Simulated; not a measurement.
# Cs2YSe6Na, RPBE: a self-consistent calculation at fixed positions

Program: an electronic-structure code (development build), plane waves with its own PAW datasets. The cell is disordered. It was generated, and needn't be a real material.

## Input

Lengths are in Å, energies in eV and positions fractional. Keys for the starting density, mixing and convergence are left out.

```yaml
crystal:
  lattice:
    - [6.887987, 1.332817, 0.002241]
    - [-0.422155, 6.983508, 0.390412]
    - [-0.054247, 1.255153, 6.609488]
  atoms:
    - { symbol: Cs, position: [0.024214, 0.274395, 0.70001] }
    - { symbol: Cs, position: [0.09597, 0.619983, 0.110694] }
    - { symbol: "Y", position: [0.492571, 0.96846, 0.942412] }
    - { symbol: Se, position: [0.693439, 0.69081, 0.572618] }
    - { symbol: Se, position: [0.468892, 0.181783, 0.414777] }
    - { symbol: Se, position: [0.344377, 0.605545, 0.54233] }
    - { symbol: Se, position: [0.022114, 0.821984, 0.601551] }
    - { symbol: Se, position: [0.19678, 0.017762, 0.278563] }
    - { symbol: Se, position: [0.833041, 0.067835, 0.161381] }
    - { symbol: Na, position: [0.584537, 0.436722, 0.961632] }
kpoints:
  mp_grid: { grid: [3, 3, 3], shift: [0.5, 0.5, 0.0] }
magnetization:
  spin_polarized: false
scf:
  occupations: { method: methfessel_paxton, width: 0.2921 }
  lower_state_search: "off"
hamiltonian:
  pseudopotentials: { kind: paw }
  xc: rpbe
basis:
  ecutwfc: 420
```

## Result

- Free energy: -49558.2872 eV per cell, -4955.8287 eV per atom (its zero depends on the PAW datasets)
- Energy extrapolated to zero smearing: -49558.2872 eV per cell
- Valence electrons: 134
- k-points at the start of the run: 14
- Spin: not polarised

Electrons near each atom are the smooth valence density's integral over a sphere (radii in Å: Cs 1.40, Y 1.40, Se 1.40, Na 1.40). The spheres may overlap, only waves up to 11 Å⁻¹ are summed, and the values aren't ionic charges.

| Atom | Electrons |
|---|---|
| Cs 1 | 6.72 |
| Cs 2 | 6.71 |
| Y 3 | 8.66 |
| Se 4 | 14.88 |
| Se 5 | 14.81 |
| Se 6 | 14.86 |
| Se 7 | 14.97 |
| Se 8 | 14.94 |
| Se 9 | 14.94 |
| Na 10 | 8.26 |

Long-wave Fourier components of the smooth valence density, as its integral over the cell times exp(-iG·r), in electrons:

| h k l | d, Å | Re | Im |
|---|---|---|---|
| 1 0 0 | 6.956 | -4.43 | -5.68 |
| 0 1 0 | 6.745 | 18.7 | 11.2 |
| 0 0 1 | 6.529 | -27.1 | -8.03 |
| 0 1 1 | 5.380 | -13.0 | -44.5 |
| 1 1 0 | 5.183 | 13.7 | 9.78 |
| 1 0 -1 | 4.769 | 10.9 | 14.3 |
| 1 0 1 | 4.752 | -4.10 | 11.7 |
| 1 -1 0 | 4.561 | 12.5 | -11.6 |
| 1 1 1 | 4.474 | 7.68 | -11.1 |
| 0 1 -1 | 4.214 | 25.6 | 6.84 |
| 1 -1 -1 | 4.066 | -10.5 | 5.78 |
| 1 1 -1 | 3.742 | 0.00 | 0.50 |
| 1 -1 1 | 3.480 | -20.8 | 13.7 |
| 2 0 0 | 3.478 | 7.96 | -2.90 |

This state isn't known to be the ground state.
